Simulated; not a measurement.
# As, PBE: a self-consistent calculation at fixed positions

Program: an electronic-structure code (development build), plane waves with its own PAW datasets. The system is an isolated atom, molecule or cluster in a periodic box.

## Input

Lengths are in Å, energies in eV and positions fractional. Keys for the starting density, mixing and convergence are left out.

```yaml
crystal:
  lattice:
    - [8.475237, 0.0, 0.0]
    - [0.0, 6.823487, 0.0]
    - [0.0, 0.0, 6.843083]
  atoms:
    - { symbol: As, position: [0.514379, 0.74697, 0.759266] }
kpoints:
  mp_grid: { grid: [1, 1, 1], shift: [0.0, 0.0, 0.0] }
magnetization:
  spin_polarized: false
scf:
  occupations: { method: fermi_dirac }
  lower_state_search: "off"
hamiltonian:
  pseudopotentials: { kind: paw }
  xc: pbe
basis:
  ecutwfc: 420
```

## Result

- Free energy: -4851.8258 eV per cell, -4851.8258 eV per atom (its zero depends on the PAW datasets)
- Energy extrapolated to zero smearing: -4851.6180 eV per cell
- Valence electrons: 15
- k-points at the start of the run: 1
- Spin: not polarised

Electrons near each atom are the smooth valence density's integral over a sphere (radii in Å: As 1.40). The spheres may overlap, only waves up to 11 Å⁻¹ are summed, and the values aren't ionic charges.

| Atom | Electrons |
|---|---|
| As 1 | 13.44 |

Long-wave Fourier components of the smooth valence density, as its integral over the cell times exp(-iG·r), in electrons:

| h k l | d, Å | Re | Im |
|---|---|---|---|
| 1 0 0 | 8.475 | -14.0 | 1.27 |
| 0 0 1 | 6.843 | 0.79 | 13.6 |
| 0 1 0 | 6.824 | -0.26 | 13.6 |
| 1 0 1 | 5.324 | -1.90 | -12.7 |
| 1 0 -1 | 5.324 | 0.41 | 12.8 |
| 1 1 0 | 5.315 | -0.92 | -12.8 |
| 1 -1 0 | 5.315 | 1.40 | 12.8 |
| 0 1 1 | 4.832 | -12.5 | 0.49 |
| 0 1 -1 | 4.832 | 12.5 | 0.96 |
| 2 0 0 | 4.238 | 11.7 | -2.13 |
| 1 1 1 | 4.198 | 11.8 | -1.53 |
| 1 1 -1 | 4.198 | -11.9 | 0.15 |
| 1 -1 1 | 4.198 | -11.7 | 1.98 |
| 1 -1 -1 | 4.198 | 11.8 | -0.61 |

This state isn't known to be the ground state.
